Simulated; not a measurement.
# NaHF2, r2SCAN: a self-consistent calculation at fixed positions

Program: an electronic-structure code (development build), plane waves with its own PAW datasets. The cell is disordered. It was generated, and needn't be a real material.

## Input

Lengths are in Å, energies in eV and positions fractional. Keys for the starting density, mixing and convergence are left out.

```yaml
crystal:
  lattice:
    - [3.508862, 0.151912, 0.012486]
    - [0.075082, 3.887546, 0.083354]
    - [0.153821, -0.041405, 3.673556]
  atoms:
    - { symbol: Na, position: [0.097743, 0.891524, 0.690608] }
    - { symbol: H, position: [0.581329, 0.343413, 0.880769] }
    - { symbol: F, position: [0.009027, 0.418693, 0.179374] }
    - { symbol: F, position: [0.607427, 0.065364, 0.208924] }
kpoints:
  mp_grid: { grid: [5, 5, 5], shift: [0.5, 0.5, 0.5] }
magnetization:
  spin_polarized: false
scf:
  occupations: { method: fermi_dirac }
  lower_state_search: "off"
hamiltonian:
  pseudopotentials: { kind: paw }
  xc: r2scan
basis:
  ecutwfc: 500
```

## Result

- Free energy: -3122.0276 eV per cell, -780.5069 eV per atom (its zero depends on the PAW datasets)
- Energy extrapolated to zero smearing: -3122.0252 eV per cell
- Valence electrons: 24
- k-points at the start of the run: 63
- Spin: not polarised

Electrons near each atom are the smooth valence density's integral over a sphere (radii in Å: Na 1.40, H 0.66, F 0.96). The spheres may overlap, only waves up to 11 Å⁻¹ are summed, and the values aren't ionic charges.

| Atom | Electrons |
|---|---|
| Na 1 | 8.16 |
| H 2 | 0.33 |
| F 3 | 6.62 |
| F 4 | 6.61 |

Long-wave Fourier components of the smooth valence density, as its integral over the cell times exp(-iG·r), in electrons:

| h k l | d, Å | Re | Im |
|---|---|---|---|
| 0 1 0 | 3.881 | 5.58 | -1.31 |
| 0 0 1 | 3.673 | 2.00 | -4.41 |
| 1 0 0 | 3.502 | 6.69 | -0.51 |
| 1 1 0 | 2.684 | -0.41 | 2.89 |
| 0 1 1 | 2.679 | -10.4 | 0.73 |
| 0 1 -1 | 2.657 | 5.04 | -7.23 |
| 1 0 1 | 2.592 | 5.06 | 5.99 |
| 1 -1 0 | 2.523 | -7.20 | -2.37 |
| 1 0 -1 | 2.480 | -6.76 | -1.73 |
| 1 1 1 | 2.209 | -2.60 | 11.1 |
| 1 1 -1 | 2.128 | -5.54 | -10.6 |
| 1 -1 1 | 2.106 | 5.13 | 11.5 |
| 1 -1 -1 | 2.054 | -11.0 | -5.26 |
| 0 2 0 | 1.941 | 5.59 | 5.74 |

This state isn't known to be the ground state.
